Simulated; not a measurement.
# Pb2Sb2O4Cl2H12Cs4Be4, revPBE: a self-consistent calculation at fixed positions

Program: an electronic-structure code (development build), plane waves with its own PAW datasets. The cell is a stack of two films. It was generated, and needn't be a real material.

## Input

Lengths are in Å, energies in eV and positions fractional. Keys for the starting density, mixing and convergence are left out.

```yaml
crystal:
  lattice:
    - [5.938832, -0.248114, -0.025258]
    - [0.226741, -5.250229, -0.016875]
    - [-0.095257, 0.069639, 21.907545]
  atoms:
    - { symbol: Pb, position: [0.951953, 0.136691, 0.040286] }
    - { symbol: Pb, position: [0.43681, 0.662267, 0.194163] }
    - { symbol: Sb, position: [0.946939, 0.16262, 0.216418] }
    - { symbol: Sb, position: [0.4593, 0.652267, 0.022137] }
    - { symbol: O, position: [0.163948, 0.400874, 0.260635] }
    - { symbol: O, position: [0.737477, 0.889594, 0.263279] }
    - { symbol: O, position: [0.732174, 0.400781, 0.256471] }
    - { symbol: O, position: [0.169149, 0.899329, 0.260099] }
    - { symbol: Cl, position: [0.458781, 0.140467, 0.12254] }
    - { symbol: Cl, position: [0.943865, 0.664195, 0.116205] }
    - { symbol: H, position: [0.486056, 0.032746, 0.518569] }
    - { symbol: H, position: [0.48792, 0.549455, 0.860096] }
    - { symbol: H, position: [0.984287, 0.344207, 0.42347] }
    - { symbol: H, position: [0.988497, 0.848841, 0.76467] }
    - { symbol: Cs, position: [0.988584, 0.235507, 0.563901] }
    - { symbol: Cs, position: [0.98762, 0.756526, 0.901669] }
    - { symbol: Cs, position: [0.496709, 0.102999, 0.378799] }
    - { symbol: Cs, position: [0.481991, 0.65017, 0.723917] }
    - { symbol: H, position: [0.703704, 0.725436, 0.58311] }
    - { symbol: H, position: [0.688834, 0.23916, 0.925837] }
    - { symbol: H, position: [0.187626, 0.628192, 0.36109] }
    - { symbol: H, position: [0.192082, 0.177419, 0.70212] }
    - { symbol: H, position: [0.799598, 0.637785, 0.362129] }
    - { symbol: H, position: [0.78065, 0.167819, 0.699429] }
    - { symbol: H, position: [0.293853, 0.725004, 0.586191] }
    - { symbol: H, position: [0.284815, 0.22996, 0.927059] }
    - { symbol: Be, position: [0.488744, 0.806403, 0.562359] }
    - { symbol: Be, position: [0.490628, 0.333644, 0.906972] }
    - { symbol: Be, position: [0.989509, 0.547096, 0.383593] }
    - { symbol: Be, position: [0.997111, 0.074048, 0.726325] }
kpoints:
  mp_grid: { grid: [3, 4, 1], shift: [0.5, 0.5, 0.0] }
magnetization:
  spin_polarized: false
scf:
  occupations: { method: fermi_dirac }
  lower_state_search: "off"
hamiltonian:
  pseudopotentials: { kind: paw }
  xc: revpbe
total_charge: 1
basis:
  ecutwfc: 420
```

## Result

- Free energy: -64525.1082 eV per cell, -2150.8369 eV per atom (its zero depends on the PAW datasets)
- Energy extrapolated to zero smearing: -64524.7656 eV per cell
- Valence electrons: 151
- k-points at the start of the run: 6
- Spin: not polarised

Electrons near each atom are the smooth valence density's integral over a sphere (radii in Å: Pb 1.40, Sb 1.40, O 0.95, Cl 1.28, H 0.66, Cs 1.40, Be 1.31). The spheres may overlap, only waves up to 11 Å⁻¹ are summed, and the values aren't ionic charges.

| Atom | Electrons |
|---|---|
| Pb 1 | 11.68 |
| Pb 2 | 11.73 |
| Sb 3 | 13.28 |
| Sb 4 | 12.77 |
| O 5 | 5.39 |
| O 6 | 5.33 |
| O 7 | 5.51 |
| O 8 | 5.43 |
| Cl 9 | 6.12 |
| Cl 10 | 6.13 |
| H 11 | 0.65 |
| H 12 | 0.65 |
| H 13 | 0.69 |
| H 14 | 0.68 |
| Cs 15 | 6.68 |
| Cs 16 | 6.69 |
| Cs 17 | 6.68 |
| Cs 18 | 6.69 |
| H 19 | 0.70 |
| H 20 | 0.73 |
| H 21 | 0.66 |
| H 22 | 0.69 |
| H 23 | 0.71 |
| H 24 | 0.68 |
| H 25 | 0.71 |
| H 26 | 0.67 |
| Be 27 | 2.15 |
| Be 28 | 2.17 |
| Be 29 | 2.34 |
| Be 30 | 2.09 |

Long-wave Fourier components of the smooth valence density, as its integral over the cell times exp(-iG·r), in electrons:

| h k l | d, Å | Re | Im |
|---|---|---|---|
| 0 0 1 | 21.907 | 30.7 | -49.0 |
| 0 0 2 | 10.953 | -18.4 | -23.5 |
| 0 0 3 | 7.302 | 5.04 | 18.6 |
| 1 0 0 | 5.922 | 4.28 | 1.91 |
| 1 0 -1 | 5.729 | -2.57 | 4.13 |
| 1 0 1 | 5.705 | 2.11 | -4.51 |
| 0 0 4 | 5.477 | 26.8 | 0.81 |
| 0 1 0 | 5.236 | 2.43 | 2.58 |
| 1 0 -2 | 5.228 | -1.98 | -0.09 |
| 1 0 2 | 5.192 | -2.64 | -1.70 |
| 0 1 -1 | 5.099 | 3.64 | 15.0 |
| 0 1 1 | 5.086 | -11.5 | 6.11 |
| 0 1 -2 | 4.735 | 2.08 | -0.96 |
| 0 1 2 | 4.713 | -1.02 | -1.90 |

This state isn't known to be the ground state.
